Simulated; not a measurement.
# MnCl2, a composed functional: a self-consistent calculation at fixed positions

Program: an electronic-structure code (development build), plane waves with its own PAW datasets. The cell is a known structure type with other elements put in, at an estimated volume. It was generated, and needn't be a real material.

## Input

Lengths are in Å, energies in eV and positions fractional. Keys for the starting density, mixing and convergence are left out.

```yaml
crystal:
  lattice:
    - [3.575207, 0.0, 0.0]
    - [-1.787603, 3.096225, 0.0]
    - [0.0, -2.064146, 5.731219]
  atoms:
    - { symbol: Mn, position: [0.0, 0.0, 0.0], spin: 4.5 }
    - { symbol: Cl, position: [0.58673, 0.17347, 0.7602] }
    - { symbol: Cl, position: [0.41327, 0.82653, 0.2398] }
kpoints:
  mp_grid: { grid: [4, 4, 2], shift: [0, 0, 0] }
magnetization:
  spin_polarized: true
scf:
  occupations: { method: fermi_dirac, width: 0.0526 }
hamiltonian:
  pseudopotentials: { kind: paw }
  xc:
    exchange: pbe
    correlation: pbe
    exx: { coeff: 0.248, omega: 0.249 }
basis:
  ecutwfc: 420
```

## Result

The hybrid ran on the mesh above. Its free energy and density were then corrected to a 6×6×3 mesh, by adding the change that a PBE run showed between the two meshes.

- Free energy: -6062.6912 eV per cell, -2020.8971 eV per atom (its zero depends on the PAW datasets)
- Valence electrons: 29
- k-points at the start of the run: 14
- Spin: collinear
- Total spin moment of the cell: about 5.0 μB

Electrons near each atom are the smooth valence density's integral over a sphere (radii in Å: Mn 1.40, Cl 1.28). The spheres may overlap, only waves up to 11 Å⁻¹ are summed, and the values aren't ionic charges. The spin moments are the program's own, from other spheres that don't overlap.

| Atom | Electrons | Spin moment, μB |
|---|---|---|
| Mn 1 | 14.02 | 4.44 |
| Cl 2 | 6.33 | 0.10 |
| Cl 3 | 6.33 | 0.10 |

Long-wave Fourier components of the smooth valence density, as its integral over the cell times exp(-iG·r), in electrons:

| h k l | d, Å | Re | Im |
|---|---|---|---|
| 0 0 1 | 5.731 | 13.9 | 0.00 |
| 0 1 -1 | 3.047 | 4.23 | 0.00 |
| 1 -1 0 | 3.047 | 4.23 | 0.00 |
| 1 0 0 | 3.047 | 4.23 | 0.00 |
| 0 1 0 | 2.913 | 13.2 | 0.00 |
| 1 -1 1 | 2.913 | 13.2 | 0.00 |
| 1 0 -1 | 2.913 | 13.2 | 0.00 |
| 0 0 2 | 2.866 | 3.56 | 0.00 |
| 0 1 -2 | 2.512 | 6.15 | 0.00 |
| 1 0 1 | 2.512 | 6.15 | 0.00 |
| 1 -1 -1 | 2.512 | 6.15 | 0.00 |
| 0 1 1 | 2.301 | 12.6 | 0.00 |
| 1 0 -2 | 2.301 | 12.6 | 0.00 |
| 1 -1 2 | 2.301 | 12.6 | 0.00 |

This state isn't known to be the ground state.
